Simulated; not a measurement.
# S6Ta2Ag2, r2SCAN: a self-consistent calculation at fixed positions

Program: an electronic-structure code (development build), plane waves with its own PAW datasets. The cell is a crystal's, with a point defect. It was generated, and needn't be a real material.

## Input

Lengths are in Å, energies in eV and positions fractional. Keys for the starting density, mixing and convergence are left out.

```yaml
crystal:
  lattice:
    - [3.46121, 0.032959, 0.006841]
    - [1.661959, -7.118055, -0.00174]
    - [-0.015704, -0.005688, -7.891534]
  atoms:
    - { symbol: S, position: [0.269115, 0.474264, 0.761428] }
    - { symbol: Ta, position: [0.728025, 0.527403, 0.242875] }
    - { symbol: Ta, position: [0.927326, 0.216481, 0.752053] }
    - { symbol: S, position: [0.109703, 0.787409, 0.252577] }
    - { symbol: Ag, position: [0.989554, 0.009639, 0.511057] }
    - { symbol: Ag, position: [0.001609, 0.993613, 0.984855] }
    - { symbol: S, position: [0.638514, 0.666444, 0.58232] }
    - { symbol: S, position: [0.343311, 0.339431, 0.072812] }
    - { symbol: S, position: [0.316154, 0.350468, 0.432335] }
    - { symbol: S, position: [0.674438, 0.649393, 0.912109] }
kpoints:
  mp_grid: { grid: [5, 3, 3], shift: [0.0, 0.0, 0.5] }
magnetization:
  spin_polarized: false
scf:
  occupations: { method: fermi_dirac }
  lower_state_search: "off"
hamiltonian:
  pseudopotentials: { kind: paw }
  xc: r2scan
total_charge: -1
basis:
  ecutwfc: 500
```

## Result

- Free energy: -40517.5628 eV per cell, -4051.7563 eV per atom (its zero depends on the PAW datasets)
- Energy extrapolated to zero smearing: -40517.4598 eV per cell
- Valence electrons: 101
- k-points at the start of the run: 23
- Spin: not polarised

Electrons near each atom are the smooth valence density's integral over a sphere (radii in Å: S 1.32, Ta 1.40, Ag 1.40). The spheres may overlap, only waves up to 11 Å⁻¹ are summed, and the values aren't ionic charges.

| Atom | Electrons |
|---|---|
| S 1 | 5.49 |
| Ta 2 | 11.08 |
| Ta 3 | 11.29 |
| S 4 | 5.49 |
| Ag 5 | 18.15 |
| Ag 6 | 18.15 |
| S 7 | 5.22 |
| S 8 | 5.40 |
| S 9 | 5.36 |
| S 10 | 5.32 |

Long-wave Fourier components of the smooth valence density, as its integral over the cell times exp(-iG·r), in electrons:

| h k l | d, Å | Re | Im |
|---|---|---|---|
| 0 0 1 | 7.891 | 0.73 | 3.82 |
| 0 1 0 | 7.134 | 10.9 | -5.05 |
| 0 1 1 | 5.296 | 8.83 | 9.93 |
| 0 1 -1 | 5.288 | -10.4 | -7.82 |
| 0 0 2 | 3.946 | 13.3 | 0.78 |
| 0 2 0 | 3.567 | 23.0 | -3.76 |
| 0 1 2 | 3.455 | 31.3 | 3.09 |
| 0 1 -2 | 3.451 | 31.3 | 1.83 |
| 1 0 0 | 3.378 | 28.5 | 5.93 |
| 1 1 0 | 3.349 | 28.5 | -7.81 |
| 0 2 1 | 3.252 | 6.65 | -3.43 |
| 0 2 -1 | 3.248 | -5.24 | 7.90 |
| 1 0 -1 | 3.110 | -0.03 | -6.66 |
| 1 0 1 | 3.101 | 0.20 | 6.05 |

This state isn't known to be the ground state.
